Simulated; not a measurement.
# AlNi3, a composed functional: a self-consistent calculation at fixed positions

Program: an electronic-structure code (development build), plane waves with its own PAW datasets. The cell is a known structure type with other elements put in, at an estimated volume. It was generated, and needn't be a real material.

## Input

Lengths are in Å, energies in eV and positions fractional. Keys for the starting density, mixing and convergence are left out.

```yaml
crystal:
  lattice:
    - [0.0, 4.039954, 0.0]
    - [4.039954, 0.0, 0.0]
    - [2.019977, 2.019977, -3.914134]
  atoms:
    - { symbol: Al, position: [0.0, 0.0, 0.0] }
    - { symbol: Ni, position: [0.5, 0.5, 0.0], spin: 2.0 }
    - { symbol: Ni, position: [0.25, 0.75, 0.5], spin: 2.0 }
    - { symbol: Ni, position: [0.75, 0.25, 0.5], spin: 2.0 }
kpoints:
  mp_grid: { grid: [5, 5, 5], shift: [0, 0, 0] }
magnetization:
  spin_polarized: true
scf:
  occupations: { method: fermi_dirac }
hamiltonian:
  pseudopotentials: { kind: paw }
  xc:
    exchange: pbe
    correlation: pbe
    exx: { coeff: 0.363, omega: 0.288 }
basis:
  ecutwfc: 420
```

## Result

- Free energy: -18049.9784 eV per cell, -4512.4946 eV per atom (its zero depends on the PAW datasets)
- Energy extrapolated to zero smearing: -18049.9621 eV per cell
- Valence electrons: 57
- k-points at the start of the run: 18
- Spin: collinear
- Total spin moment of the cell: about 2.9 μB

Electrons near each atom are the smooth valence density's integral over a sphere (radii in Å: Al 1.40, Ni 1.38). The spheres may overlap, only waves up to 11 Å⁻¹ are summed, and the values aren't ionic charges. The spin moments are the program's own, from other spheres that don't overlap.

| Atom | Electrons | Spin moment, μB |
|---|---|---|
| Al 1 | 1.78 | -0.03 |
| Ni 2 | 17.18 | 1.02 |
| Ni 3 | 17.19 | 1.01 |
| Ni 4 | 17.19 | 1.01 |

Long-wave Fourier components of the smooth valence density, as its integral over the cell times exp(-iG·r), in electrons:

| h k l | d, Å | Re | Im |
|---|---|---|---|
| 0 0 1 | 3.914 | -14.0 | -0.01 |
| 0 1 0 | 3.590 | -13.8 | 0.04 |
| 0 1 1 | 3.590 | -13.8 | -0.04 |
| 1 0 0 | 3.590 | -13.8 | 0.04 |
| 1 0 1 | 3.590 | -13.8 | -0.04 |
| 1 1 1 | 2.857 | -13.0 | 0.00 |
| 1 -1 0 | 2.857 | -13.0 | 0.00 |
| 1 1 0 | 2.308 | 35.1 | 0.00 |
| 1 1 2 | 2.308 | 35.1 | 0.00 |
| 1 -1 1 | 2.308 | 35.1 | 0.00 |
| 1 -1 -1 | 2.308 | 35.1 | 0.00 |
| 0 1 2 | 2.192 | -11.5 | 0.07 |
| 0 1 -1 | 2.192 | -11.5 | -0.07 |
| 1 0 2 | 2.192 | -11.5 | 0.07 |

This state isn't known to be the ground state.
